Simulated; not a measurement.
# SrF6Nb, PBEsol with spin-orbit coupling: a self-consistent calculation at fixed positions

Program: an electronic-structure code (development build), plane waves with its own PAW datasets. The cell is a known structure type with other elements put in, at an estimated volume. It was generated, and needn't be a real material.

## Input

Lengths are in Å, energies in eV and positions fractional. Keys for the starting density, mixing and convergence are left out.

```yaml
crystal:
  lattice:
    - [3.576226, 2.064734, 2.301653]
    - [-3.576226, 2.064734, 2.301653]
    - [0.0, -4.129467, 2.301653]
  atoms:
    - { symbol: Sr, position: [0.5, 0.5, 0.5] }
    - { symbol: F, position: [0.263, 0.888, 0.263] }
    - { symbol: F, position: [0.263, 0.263, 0.888] }
    - { symbol: F, position: [0.888, 0.263, 0.263] }
    - { symbol: F, position: [0.737, 0.112, 0.737] }
    - { symbol: F, position: [0.112, 0.737, 0.737] }
    - { symbol: F, position: [0.737, 0.737, 0.112] }
    - { symbol: Nb, position: [0.0, 0.0, 0.0], spin: 1, spin_axis: [0.0, -0.87348, 0.48686] }
kpoints:
  mp_grid: { grid: [4, 4, 4], shift: [0.0, 0.0, 0.0] }
magnetization:
  noncollinear: true
  spin_orbit: true
scf:
  occupations: { method: fermi_dirac }
hamiltonian:
  pseudopotentials: { kind: paw_fr }
  xc: pbesol
basis:
  ecutwfc: 420
```

## Result

- Free energy: -12799.3149 eV per cell, -1599.9144 eV per atom (its zero depends on the PAW datasets)
- Energy extrapolated to zero smearing: -12799.2981 eV per cell
- Valence electrons: 65
- k-points at the start of the run: 24
- Spin: spinor wavefunctions
- Total spin moment of the cell: about (0.0, 0.0, 1.0) μB

Electrons near each atom are the smooth valence density's integral over a sphere (radii in Å: Sr 1.40, F 0.96, Nb 1.40). The spheres may overlap, only waves up to 11 Å⁻¹ are summed, and the values aren't ionic charges. The spin moments are the program's own, under a smooth weight round each atom that overlaps its neighbours', so an atom can show some of a neighbour's spin and they needn't add up to the total.

| Atom | Electrons | Spin moment (x, y, z), μB |
|---|---|---|
| Sr 1 | 7.96 | 0.00, 0.00, 0.03 |
| F 2 | 6.82 | 0.00, 0.00, 0.09 |
| F 3 | 6.82 | 0.00, 0.00, 0.09 |
| F 4 | 6.82 | 0.00, 0.00, 0.09 |
| F 5 | 6.82 | 0.00, 0.00, 0.09 |
| F 6 | 6.82 | 0.00, 0.00, 0.09 |
| F 7 | 6.82 | 0.00, 0.00, 0.09 |
| Nb 8 | 13.79 | 0.00, -0.01, 0.52 |

Long-wave Fourier components of the smooth valence density, as its integral over the cell times exp(-iG·r), in electrons:

| h k l | d, Å | Re | Im |
|---|---|---|---|
| 0 1 0 | 4.611 | 10.3 | 0.00 |
| 1 0 0 | 4.611 | 10.3 | 0.00 |
| 0 0 1 | 4.611 | 10.3 | 0.00 |
| 1 -1 0 | 3.576 | 8.54 | 0.00 |
| 0 1 -1 | 3.576 | 8.54 | 0.00 |
| 1 0 -1 | 3.576 | 8.54 | 0.00 |
| 0 1 1 | 3.016 | 13.3 | 0.00 |
| 1 0 1 | 3.016 | 13.3 | 0.00 |
| 1 1 0 | 3.016 | 13.3 | 0.00 |
| 1 -1 1 | 2.826 | 11.4 | 0.00 |
| 1 -1 -1 | 2.826 | 11.4 | 0.00 |
| 1 1 -1 | 2.826 | 11.4 | 0.00 |
| 0 2 0 | 2.305 | -8.68 | 0.00 |
| 2 0 0 | 2.305 | -8.68 | 0.00 |

This state isn't known to be the ground state.
